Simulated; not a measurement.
# Cu3NbS4, r2SCAN: a self-consistent calculation at fixed positions

Program: an electronic-structure code (development build), plane waves with its own PAW datasets. The cell is strained, with displaced atoms. It was generated, and needn't be a real material.

## Input

Lengths are in Å, energies in eV and positions fractional. Keys for the starting density, mixing and convergence are left out.

```yaml
crystal:
  lattice:
    - [5.675901, 0.072557, 0.051113]
    - [0.072557, 5.443738, -0.174664]
    - [0.051113, -0.174664, 5.358208]
  atoms:
    - { symbol: Cu, position: [0.499244, 0.964675, 0.007944] }
    - { symbol: Cu, position: [0.98915, 0.517404, 0.990685] }
    - { symbol: Cu, position: [0.021547, 0.980296, 0.52276] }
    - { symbol: Nb, position: [0.982968, 0.022404, 0.013297] }
    - { symbol: S, position: [0.229971, 0.260647, 0.227604] }
    - { symbol: S, position: [0.254206, 0.748907, 0.754971] }
    - { symbol: S, position: [0.750574, 0.766136, 0.267005] }
    - { symbol: S, position: [0.750266, 0.250907, 0.745232] }
kpoints:
  mp_grid: { grid: [3, 4, 4], shift: [0.5, 0.0, 0.0] }
magnetization:
  spin_polarized: true
scf:
  occupations: { method: methfessel_paxton, width: 0.0912 }
hamiltonian:
  pseudopotentials: { kind: paw }
  xc: r2scan
basis:
  ecutwfc: 500
```

## Result

- Free energy: -28085.7299 eV per cell, -3510.7162 eV per atom (its zero depends on the PAW datasets)
- Energy extrapolated to zero smearing: -28085.7299 eV per cell
- Valence electrons: 94
- k-points at the start of the run: 26
- Spin: collinear, with every site's spin moment under 0.01 μB

Electrons near each atom are the smooth valence density's integral over a sphere (radii in Å: Cu 1.40, Nb 1.40, S 1.32). The spheres may overlap, only waves up to 11 Å⁻¹ are summed, and the values aren't ionic charges.

| Atom | Electrons |
|---|---|
| Cu 1 | 18.65 |
| Cu 2 | 18.76 |
| Cu 3 | 18.76 |
| Nb 4 | 11.67 |
| S 5 | 5.50 |
| S 6 | 5.44 |
| S 7 | 5.43 |
| S 8 | 5.39 |

Long-wave Fourier components of the smooth valence density, as the integral over the cell of the density times exp(-iG·r), in electrons:

| h k l | d, Å | Re | Im |
|---|---|---|---|
| 1 0 0 | 5.674 | 28.1 | -0.08 |
| 0 1 0 | 5.434 | 27.1 | 6.37 |
| 0 0 1 | 5.349 | 27.7 | 1.85 |
| 1 1 0 | 3.978 | -7.02 | -3.38 |
| 0 1 -1 | 3.942 | -7.38 | 1.74 |
| 1 0 1 | 3.931 | -6.87 | 5.68 |
| 1 -1 0 | 3.872 | -7.74 | -0.22 |
| 1 0 -1 | 3.854 | -7.61 | 0.19 |
| 0 1 1 | 3.694 | -8.03 | 1.19 |
| 1 1 -1 | 3.245 | -37.4 | -16.1 |
| 1 -1 1 | 3.230 | -34.9 | -4.06 |
| 1 1 1 | 3.142 | -37.0 | 9.71 |
| 1 -1 -1 | 3.051 | -37.7 | 15.3 |
| 2 0 0 | 2.837 | 38.9 | -0.84 |

This state isn't known to be the ground state.
